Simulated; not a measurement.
# Mg2Na2As2N3Ca3B, r2SCAN: a self-consistent calculation at fixed positions

Program: an electronic-structure code (development build), plane waves with its own PAW datasets. The cell is a stack of two films. It was generated, and needn't be a real material.

## Input

Lengths are in Å, energies in eV and positions fractional. Keys for the starting density, mixing and convergence are left out.

```yaml
crystal:
  lattice:
    - [4.796795, -0.01627, -0.015999]
    - [-0.026454, 7.691914, -0.029894]
    - [-0.023769, -0.027315, 6.963779]
  atoms:
    - { symbol: Mg, position: [0.387255, 0.004558, 0.41335] }
    - { symbol: Mg, position: [0.897497, 0.995, 0.140878] }
    - { symbol: Na, position: [0.379638, 0.653775, 0.139743] }
    - { symbol: Na, position: [0.867381, 0.356687, 0.418376] }
    - { symbol: As, position: [0.382129, 0.225361, 0.135307] }
    - { symbol: As, position: [0.900148, 0.776522, 0.413733] }
    - { symbol: "N", position: [0.700752, 0.489518, 0.783591] }
    - { symbol: "N", position: [0.714208, 0.823714, 0.77396] }
    - { symbol: Ca, position: [0.196695, 0.43464, 0.770469] }
    - { symbol: Ca, position: [0.215321, 0.878505, 0.782588] }
    - { symbol: "N", position: [0.211518, 0.156975, 0.76743] }
    - { symbol: Ca, position: [0.701943, 0.153509, 0.766615] }
    - { symbol: B, position: [0.714092, 0.648643, 0.776053] }
kpoints:
  mp_grid: { grid: [4, 3, 3], shift: [0.5, 0.5, 0.0] }
magnetization:
  spin_polarized: false
scf:
  occupations: { method: fermi_dirac }
  lower_state_search: "off"
hamiltonian:
  pseudopotentials: { kind: paw }
  xc: r2scan
basis:
  ecutwfc: 500
```

## Result

- Free energy: -23341.1625 eV per cell, -1795.4740 eV per atom (its zero depends on the PAW datasets)
- Energy extrapolated to zero smearing: -23341.1482 eV per cell
- Valence electrons: 116
- k-points at the start of the run: 18
- Spin: not polarised

Electrons near each atom are the smooth valence density's integral over a sphere (radii in Å: Mg 1.40, Na 1.40, As 1.40, N 1.02, Ca 1.40, B 1.15). The spheres may overlap, only waves up to 11 Å⁻¹ are summed, and the values aren't ionic charges.

| Atom | Electrons |
|---|---|
| Mg 1 | 8.89 |
| Mg 2 | 8.89 |
| Na 3 | 8.23 |
| Na 4 | 8.23 |
| As 5 | 14.00 |
| As 6 | 14.01 |
| N 7 | 5.26 |
| N 8 | 5.09 |
| Ca 9 | 8.70 |
| Ca 10 | 8.78 |
| N 11 | 4.81 |
| Ca 12 | 8.60 |
| B 13 | 4.86 |

Long-wave Fourier components of the smooth valence density, as its integral over the cell times exp(-iG·r), in electrons:

| h k l | d, Å | Re | Im |
|---|---|---|---|
| 0 1 0 | 7.692 | 14.9 | -2.40 |
| 0 0 1 | 6.963 | -0.26 | 2.49 |
| 0 1 -1 | 5.183 | -2.59 | -3.09 |
| 0 1 1 | 5.142 | 0.66 | -15.3 |
| 1 0 0 | 4.797 | 0.94 | -2.09 |
| 1 -1 0 | 4.083 | 7.84 | -12.3 |
| 1 1 0 | 4.058 | -7.60 | 8.47 |
| 1 0 -1 | 3.963 | -10.8 | -13.4 |
| 1 0 1 | 3.938 | -14.3 | -10.2 |
| 0 2 0 | 3.846 | -8.82 | 4.34 |
| 1 -1 -1 | 3.525 | 15.7 | 16.8 |
| 1 1 -1 | 3.521 | 2.83 | 7.02 |
| 1 -1 1 | 3.519 | 7.02 | 4.97 |
| 1 1 1 | 3.491 | 18.6 | 7.80 |

This state isn't known to be the ground state.
